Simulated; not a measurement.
# O8La4AuLi, PBE: a self-consistent calculation at fixed positions

Program: an electronic-structure code (development build), plane waves with its own PAW datasets. The cell matches entry 1510248 of the Crystallography Open Database, at 1.006 times its volume per atom.

## Input

Lengths are in Å, energies in eV and positions fractional. Keys for the starting density, mixing and convergence are left out.

```yaml
crystal:
  lattice:
    - [-5.780424, 0.0, 0.0]
    - [0.0, -5.774311, 0.0]
    - [0.0, 2.887155, 6.246384]
  atoms:
    - { symbol: O, position: [0.747, 0.7532, 0.0] }
    - { symbol: O, position: [0.253, 0.2468, 0.0] }
    - { symbol: O, position: [0.747, 0.2468, 0.0] }
    - { symbol: O, position: [0.253, 0.7532, 0.0] }
    - { symbol: La, position: [0.0, 0.14907, 0.29814] }
    - { symbol: La, position: [0.0, 0.85093, 0.70186] }
    - { symbol: La, position: [0.5, 0.35036, 0.70072] }
    - { symbol: La, position: [0.5, 0.64964, 0.29928] }
    - { symbol: Au, position: [0.5, 0.0, 0.0] }
    - { symbol: O, position: [0.7508, 0.0, 0.5] }
    - { symbol: O, position: [0.2492, 0.5, 0.5] }
    - { symbol: O, position: [0.2492, 0.0, 0.5] }
    - { symbol: O, position: [0.7508, 0.5, 0.5] }
    - { symbol: Li, position: [0.0, 0.5, 0.0] }
kpoints:
  mp_grid: { grid: [3, 4, 3], shift: [0.5, 0.5, 0.0] }
magnetization:
  spin_polarized: false
scf:
  occupations: { method: fermi_dirac }
  lower_state_search: "off"
hamiltonian:
  pseudopotentials: { kind: paw }
  xc: pbe
basis:
  ecutwfc: 420
```

## Result

- Free energy: -42912.4295 eV per cell, -3065.1735 eV per atom (its zero depends on the PAW datasets)
- Energy extrapolated to zero smearing: -42912.4294 eV per cell
- Valence electrons: 114
- k-points at the start of the run: 12
- Spin: not polarised

Electrons near each atom are the smooth valence density's integral over a sphere (radii in Å: O 0.95, La 1.40, Au 1.40, Li 1.40). The spheres may overlap, only waves up to 11 Å⁻¹ are summed, and the values aren't ionic charges.

| Atom | Electrons |
|---|---|
| O 1 | 5.64 |
| O 2 | 5.64 |
| O 3 | 5.64 |
| O 4 | 5.64 |
| La 5 | 8.27 |
| La 6 | 8.27 |
| La 7 | 8.27 |
| La 8 | 8.27 |
| Au 9 | 18.24 |
| O 10 | 5.70 |
| O 11 | 5.70 |
| O 12 | 5.70 |
| O 13 | 5.70 |
| Li 14 | 3.07 |

Long-wave Fourier components of the smooth valence density, as its integral over the cell times exp(-iG·r), in electrons:

| h k l | d, Å | Re | Im |
|---|---|---|---|
| 0 0 1 | 6.246 | 8.87 | 0.00 |
| 1 0 0 | 5.780 | -14.2 | 0.00 |
| 0 1 0 | 5.242 | 14.0 | 0.00 |
| 0 1 -1 | 5.242 | 14.0 | 0.00 |
| 1 0 1 | 4.243 | -12.7 | 0.00 |
| 1 0 -1 | 4.243 | -12.7 | 0.00 |
| 1 1 0 | 3.883 | -2.14 | 0.00 |
| 1 -1 0 | 3.883 | -2.14 | 0.00 |
| 1 1 -1 | 3.883 | -2.14 | 0.00 |
| 1 -1 1 | 3.883 | -2.14 | 0.00 |
| 0 1 1 | 3.378 | 11.0 | 0.00 |
| 0 1 -2 | 3.378 | 11.0 | 0.00 |
| 0 0 2 | 3.123 | 36.9 | 0.00 |
| 1 1 1 | 2.916 | -27.8 | 0.00 |

This state isn't known to be the ground state.
